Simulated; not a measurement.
# Sr6Ga2N6, r2SCAN: a self-consistent calculation at fixed positions

Program: an electronic-structure code (development build), plane waves with its own PAW datasets. The cell is strained, with displaced atoms. It was generated, and needn't be a real material.

## Input

Lengths are in Å, energies in eV and positions fractional. Keys for the starting density, mixing and convergence are left out.

```yaml
crystal:
  lattice:
    - [7.147164, -0.06877, -0.083679]
    - [-3.633138, 6.754534, 0.263384]
    - [-0.059692, 0.182486, 5.147765]
  atoms:
    - { symbol: Sr, position: [0.360536, 0.25528, 0.256653] }
    - { symbol: Sr, position: [0.066749, 0.348657, 0.741254] }
    - { symbol: Sr, position: [0.712501, 0.080359, 0.241618] }
    - { symbol: Sr, position: [0.623664, 0.700574, 0.794392] }
    - { symbol: Sr, position: [0.918755, 0.641241, 0.25474] }
    - { symbol: Sr, position: [0.261663, 0.909589, 0.762214] }
    - { symbol: Ga, position: [0.317281, 0.65787, 0.27632] }
    - { symbol: Ga, position: [0.673535, 0.34529, 0.732224] }
    - { symbol: "N", position: [0.09515, 0.416813, 0.271624] }
    - { symbol: "N", position: [0.701723, 0.092056, 0.719407] }
    - { symbol: "N", position: [0.568482, 0.701973, 0.247971] }
    - { symbol: "N", position: [0.915852, 0.600723, 0.746327] }
    - { symbol: "N", position: [0.29755, 0.911662, 0.272595] }
    - { symbol: "N", position: [0.356233, 0.308547, 0.773608] }
kpoints:
  mp_grid: { grid: [3, 3, 4], shift: [0.0, 0.0, 0.0] }
magnetization:
  spin_polarized: false
scf:
  occupations: { method: fermi_dirac, width: 0.0805 }
  lower_state_search: "off"
hamiltonian:
  pseudopotentials: { kind: paw }
  xc: r2scan
basis:
  ecutwfc: 500
```

## Result

- Free energy: -31227.9929 eV per cell, -2230.5709 eV per atom (its zero depends on the PAW datasets)
- Energy extrapolated to zero smearing: -31227.9917 eV per cell
- Valence electrons: 116
- k-points at the start of the run: 19
- Spin: not polarised

Electrons near each atom are the smooth valence density's integral over a sphere (radii in Å: Sr 1.40, Ga 1.40, N 1.02). The spheres may overlap, only waves up to 11 Å⁻¹ are summed, and the values aren't ionic charges.

| Atom | Electrons |
|---|---|
| Sr 1 | 8.19 |
| Sr 2 | 8.38 |
| Sr 3 | 8.19 |
| Sr 4 | 8.19 |
| Sr 5 | 8.24 |
| Sr 6 | 8.17 |
| Ga 7 | 13.67 |
| Ga 8 | 12.57 |
| N 9 | 4.92 |
| N 10 | 4.76 |
| N 11 | 5.02 |
| N 12 | 4.85 |
| N 13 | 4.83 |
| N 14 | 4.76 |

Long-wave Fourier components of the smooth valence density, as the integral over the cell of the density times exp(-iG·r), in electrons:

| h k l | d, Å | Re | Im |
|---|---|---|---|
| 0 1 0 | 6.707 | -14.9 | 0.29 |
| 1 -1 0 | 6.352 | -15.2 | -0.18 |
| 1 0 0 | 6.261 | -11.3 | -2.50 |
| 0 0 1 | 5.138 | -2.64 | -0.30 |
| 0 1 1 | 4.220 | 18.2 | -0.40 |
| 1 -1 -1 | 4.101 | -10.8 | -3.13 |
| 1 0 1 | 3.996 | -18.2 | 3.26 |
| 0 1 -1 | 3.951 | -15.6 | 3.26 |
| 1 0 -1 | 3.949 | 16.1 | -0.47 |
| 1 -1 1 | 3.897 | 19.4 | 2.14 |
| 1 -2 0 | 3.820 | -2.71 | -0.02 |
| 1 1 0 | 3.761 | -2.64 | -1.23 |
| 2 -1 0 | 3.572 | -5.32 | -3.00 |
| 0 2 0 | 3.354 | -14.3 | -2.38 |

This state isn't known to be the ground state.
